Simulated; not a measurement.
# Cd2Cl2O2H2, PBE: a self-consistent calculation at fixed positions

Program: an electronic-structure code (development build), plane waves with its own PAW datasets. The cell is strained, with displaced atoms. It was generated, and needn't be a real material.

## Input

Lengths are in Å, energies in eV and positions fractional. Keys for the starting density, mixing and convergence are left out.

```yaml
crystal:
  lattice:
    - [1.796524, 3.111125, 0.00036]
    - [-1.796542, 3.111136, 0.000236]
    - [0.000348, 0.000964, 10.080449]
  atoms:
    - { symbol: Cd, position: [0.336999, 0.348518, 0.990839] }
    - { symbol: Cd, position: [0.666656, 0.634669, 0.504605] }
    - { symbol: Cl, position: [0.3249, 0.348567, 0.328957] }
    - { symbol: Cl, position: [0.685318, 0.657519, 0.838054] }
    - { symbol: O, position: [0.998475, 0.01052, 0.10086] }
    - { symbol: O, position: [1.8e-05, 0.986737, 0.61322] }
    - { symbol: H, position: [0.966348, 0.000547, 0.000421] }
    - { symbol: H, position: [0.008685, 0.990821, 0.497017] }
kpoints:
  mp_grid: { grid: [6, 6, 2], shift: [0.0, 0.0, 0.5] }
magnetization:
  spin_polarized: false
scf:
  occupations: { method: fermi_dirac }
  lower_state_search: "off"
hamiltonian:
  pseudopotentials: { kind: paw }
  xc: pbe
basis:
  ecutwfc: 420
```

## Result

- Free energy: -19834.3181 eV per cell, -2479.2898 eV per atom (its zero depends on the PAW datasets)
- Energy extrapolated to zero smearing: -19834.3181 eV per cell
- Valence electrons: 68
- k-points at the start of the run: 36
- Spin: not polarised

Electrons near each atom are the smooth valence density's integral over a sphere (radii in Å: Cd 1.40, Cl 1.28, O 0.95, H 0.66). The spheres may overlap, only waves up to 11 Å⁻¹ are summed, and the values aren't ionic charges.

| Atom | Electrons |
|---|---|
| Cd 1 | 18.77 |
| Cd 2 | 18.70 |
| Cl 3 | 6.18 |
| Cl 4 | 6.26 |
| O 5 | 5.71 |
| O 6 | 5.58 |
| H 7 | 1.01 |
| H 8 | 0.75 |

Long-wave Fourier components of the smooth valence density, as its integral over the cell times exp(-iG·r), in electrons:

| h k l | d, Å | Re | Im |
|---|---|---|---|
| 0 0 1 | 10.080 | 0.59 | 1.77 |
| 0 0 2 | 5.040 | 32.2 | -0.14 |
| 0 0 3 | 3.360 | 0.86 | 3.87 |
| 0 1 0 | 3.112 | -11.1 | -0.71 |
| 1 0 0 | 3.111 | -6.94 | 0.41 |
| 1 1 0 | 3.111 | -3.32 | 0.02 |
| 1 0 1 | 2.973 | -5.01 | -19.7 |
| 0 1 1 | 2.973 | -3.64 | -18.8 |
| 0 1 -1 | 2.973 | 6.27 | -18.2 |
| 1 0 -1 | 2.973 | 5.01 | -19.5 |
| 1 1 1 | 2.973 | 3.36 | 21.1 |
| 1 1 -1 | 2.973 | -5.43 | 22.0 |
| 1 0 2 | 2.648 | -6.84 | -9.93 |
| 0 1 2 | 2.648 | -9.27 | -11.6 |

This state isn't known to be the ground state.
